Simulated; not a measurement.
# MgMn3, r2SCAN: a self-consistent calculation at fixed positions

Program: an electronic-structure code (development build), plane waves with its own PAW datasets. The cell is a known structure type with other elements put in, then strained and with its atoms displaced. It was generated, and needn't be a real material.

## Input

Lengths are in Å, energies in eV and positions fractional. Keys for the starting density, mixing and convergence are left out.

```yaml
crystal:
  lattice:
    - [3.868425, -0.090824, 0.002501]
    - [-0.090824, 3.989328, 0.066972]
    - [0.002501, 0.066972, 3.900694]
  atoms:
    - { symbol: Mg, position: [0.97706, 0.017975, 0.04087] }
    - { symbol: Mn, position: [0.939769, 0.536416, 0.54596] }
    - { symbol: Mn, position: [0.557084, 0.99938, 0.464388] }
    - { symbol: Mn, position: [0.471593, 0.454533, 0.990131] }
kpoints:
  mp_grid: { grid: [5, 5, 5], shift: [0.0, 0.5, 0.0] }
magnetization:
  spin_polarized: false
scf:
  occupations: { method: fermi_dirac }
  lower_state_search: "off"
hamiltonian:
  pseudopotentials: { kind: paw }
  xc: r2scan
basis:
  ecutwfc: 500
```

## Result

- Free energy: -13632.8378 eV per cell, -3408.2095 eV per atom (its zero depends on the PAW datasets)
- Energy extrapolated to zero smearing: -13632.7109 eV per cell
- Valence electrons: 55
- k-points at the start of the run: 63
- Spin: not polarised

Electrons near each atom are the smooth valence density's integral over a sphere (radii in Å: Mg 1.40, Mn 1.40). The spheres may overlap, only waves up to 11 Å⁻¹ are summed, and the values aren't ionic charges.

| Atom | Electrons |
|---|---|
| Mg 1 | 9.39 |
| Mn 2 | 14.44 |
| Mn 3 | 14.48 |
| Mn 4 | 14.37 |

Long-wave Fourier components of the smooth valence density, as its integral over the cell times exp(-iG·r), in electrons:

| h k l | d, Å | Re | Im |
|---|---|---|---|
| 0 1 0 | 3.984 | -3.24 | -1.54 |
| 0 0 1 | 3.899 | -3.46 | -0.54 |
| 1 0 0 | 3.865 | -3.94 | 7.65 |
| 1 -1 0 | 2.841 | -0.89 | -1.49 |
| 0 1 1 | 2.835 | -3.99 | -13.2 |
| 1 0 1 | 2.748 | -2.72 | -5.33 |
| 1 0 -1 | 2.742 | -2.98 | -9.97 |
| 0 1 -1 | 2.740 | -2.55 | 1.56 |
| 1 1 0 | 2.712 | -3.20 | 6.50 |
| 1 -1 -1 | 2.321 | 26.3 | 3.55 |
| 1 -1 1 | 2.272 | 30.8 | 1.05 |
| 1 1 1 | 2.253 | 29.7 | 0.54 |
| 1 1 -1 | 2.201 | 27.4 | 3.91 |
| 0 2 0 | 1.992 | 25.9 | -0.49 |

This state isn't known to be the ground state.
